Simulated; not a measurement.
# Zn2Pt6, a composed functional: a self-consistent calculation at fixed positions

Program: an electronic-structure code (development build), plane waves with its own PAW datasets. The cell is a crystal's, with a point defect. It was generated, and needn't be a real material.

## Input

Lengths are in Å, energies in eV and positions fractional. Keys for the starting density, mixing and convergence are left out.

```yaml
crystal:
  lattice:
    - [3.790225, -0.002831, -3.768918]
    - [0.017457, 3.757883, 0.020288]
    - [3.726351, 0.037746, 3.705045]
  atoms:
    - { symbol: Zn, position: [0.983006, 0.001569, 0.010324] }
    - { symbol: Pt, position: [0.49606, 0.994912, 0.476974] }
    - { symbol: Pt, position: [0.291896, 0.508592, 0.772842] }
    - { symbol: Pt, position: [0.740004, 0.520156, 0.220458] }
    - { symbol: Pt, position: [0.013056, 0.98096, 0.466361] }
    - { symbol: Pt, position: [0.501791, 0.014245, 0.02804] }
    - { symbol: Zn, position: [0.273974, 0.547126, 0.260109] }
    - { symbol: Pt, position: [0.755422, 0.4655, 0.740428] }
kpoints:
  mp_grid: { grid: [4, 5, 4], shift: [0.5, 0.0, 0.5] }
magnetization:
  spin_polarized: false
scf:
  occupations: { method: fermi_dirac }
  lower_state_search: "off"
hamiltonian:
  pseudopotentials: { kind: paw }
  xc: { exchange: r2scan, correlation: pbe }
basis:
  ecutwfc: 500
```

## Result

- Free energy: -81859.2051 eV per cell, -10232.4006 eV per atom (its zero depends on the PAW datasets)
- Energy extrapolated to zero smearing: -81859.1355 eV per cell
- Valence electrons: 132
- k-points at the start of the run: 40
- Spin: not polarised

Electrons near each atom are the smooth valence density's integral over a sphere (radii in Å: Zn 1.40, Pt 1.40). The spheres may overlap, only waves up to 11 Å⁻¹ are summed, and the values aren't ionic charges.

| Atom | Electrons |
|---|---|
| Zn 1 | 11.88 |
| Pt 2 | 17.63 |
| Pt 3 | 17.39 |
| Pt 4 | 17.65 |
| Pt 5 | 17.35 |
| Pt 6 | 17.75 |
| Zn 7 | 12.16 |
| Pt 8 | 17.43 |

Long-wave Fourier components of the smooth valence density, as its integral over the cell times exp(-iG·r), in electrons:

| h k l | d, Å | Re | Im |
|---|---|---|---|
| 1 0 0 | 5.345 | -10.7 | 4.92 |
| 0 0 1 | 5.254 | -1.01 | -3.96 |
| 1 0 1 | 3.758 | -1.13 | 3.07 |
| 0 1 0 | 3.758 | 0.68 | 3.03 |
| 1 0 -1 | 3.736 | -6.39 | 2.79 |
| 0 1 1 | 3.077 | 1.01 | -11.7 |
| 1 -1 0 | 3.076 | -2.40 | -4.39 |
| 1 1 0 | 3.072 | 5.98 | -2.03 |
| 0 1 -1 | 3.036 | -10.5 | 6.78 |
| 2 0 0 | 2.672 | 1.45 | 7.08 |
| 1 1 1 | 2.670 | -3.33 | 4.03 |
| 1 -1 -1 | 2.664 | 1.53 | 2.16 |
| 1 -1 1 | 2.645 | -2.48 | 1.20 |
| 1 1 -1 | 2.635 | 0.24 | -0.87 |

This state isn't known to be the ground state.
